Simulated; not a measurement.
# NiS2, PBEsol +U with spin-orbit coupling: a self-consistent calculation at fixed positions

Program: an electronic-structure code (development build), plane waves with its own PAW datasets. The cell is a known structure type with other elements put in, at an estimated volume. It was generated, and needn't be a real material.

## Input

Lengths are in Å, energies in eV and positions fractional. Keys for the starting density, mixing and convergence are left out.

```yaml
crystal:
  lattice:
    - [3.102297, 0.0, 0.0]
    - [-1.551149, 0.895557, 5.982513]
    - [1.551149, -2.686672, 0.0]
  atoms:
    - { symbol: Ni, position: [0.0, 0.0, 0.0], spin: 2, spin_axis: [0.5, -0.86603, 0.0] }
    - { symbol: S, position: [0.75, 0.25, 0.75] }
    - { symbol: S, position: [0.25, 0.75, 0.25] }
kpoints:
  mp_grid: { grid: [7, 3, 7], shift: [0.5, 0.5, 0.5] }
magnetization:
  noncollinear: true
  spin_orbit: true
scf:
  occupations: { method: fermi_dirac }
hamiltonian:
  pseudopotentials: { kind: paw_fr }
  xc: pbesol
  hubbard:
    projectors: all-electron-ortho-atomic
    sites: [{ species: Ni, l: d, u_eff: 6.94 }]
basis:
  ecutwfc: 420
```

## Result

- Free energy: -7572.3418 eV per cell, -2524.1139 eV per atom (its zero depends on the PAW datasets)
- Energy extrapolated to zero smearing: -7572.3182 eV per cell
- Valence electrons: 30
- k-points at the start of the run: 74
- Spin: spinor wavefunctions
- Total spin moment of the cell: about (0.3, -0.5, 0.0) μB

Electrons near each atom are the smooth valence density's integral over a sphere (radii in Å: Ni 1.38, S 1.32). The spheres may overlap, only waves up to 11 Å⁻¹ are summed, and the values aren't ionic charges. The spin moments are the program's own, under a smooth weight round each atom that overlaps its neighbours', so an atom can show some of a neighbour's spin and they needn't add up to the total.

| Atom | Electrons | Spin moment (x, y, z), μB |
|---|---|---|
| Ni 1 | 17.99 | 0.45, -0.78, 0.00 |
| S 2 | 5.17 | -0.06, 0.11, 0.00 |
| S 3 | 5.17 | -0.06, 0.11, 0.00 |

Eigenvalues of the Hubbard occupation matrices (spin and orbital together):

- Ni 1 3d: 0.44 0.44 0.91 0.91 0.99 0.99 0.99 0.99 0.99 0.99

Long-wave Fourier components of the smooth valence density, as its integral over the cell times exp(-iG·r), in electrons:

| h k l | d, Å | Re | Im |
|---|---|---|---|
| 0 1 0 | 5.982 | 16.5 | 0.00 |
| 0 2 0 | 2.991 | 8.55 | 0.00 |
| 0 0 1 | 2.657 | 12.7 | 0.00 |
| 1 -1 1 | 2.657 | 12.7 | 0.00 |
| 1 0 0 | 2.657 | 12.7 | 0.00 |
| 0 1 -1 | 2.574 | 8.77 | 0.00 |
| 1 0 1 | 2.574 | 8.78 | 0.00 |
| 1 -1 0 | 2.574 | 8.77 | 0.00 |
| 0 1 1 | 2.305 | 14.4 | 0.00 |
| 1 -2 1 | 2.305 | 14.4 | 0.00 |
| 1 1 0 | 2.305 | 14.4 | 0.00 |
| 0 2 -1 | 2.151 | 11.0 | 0.00 |
| 1 1 1 | 2.151 | 11.0 | 0.00 |
| 1 -2 0 | 2.151 | 11.0 | 0.00 |

This state isn't known to be the ground state.
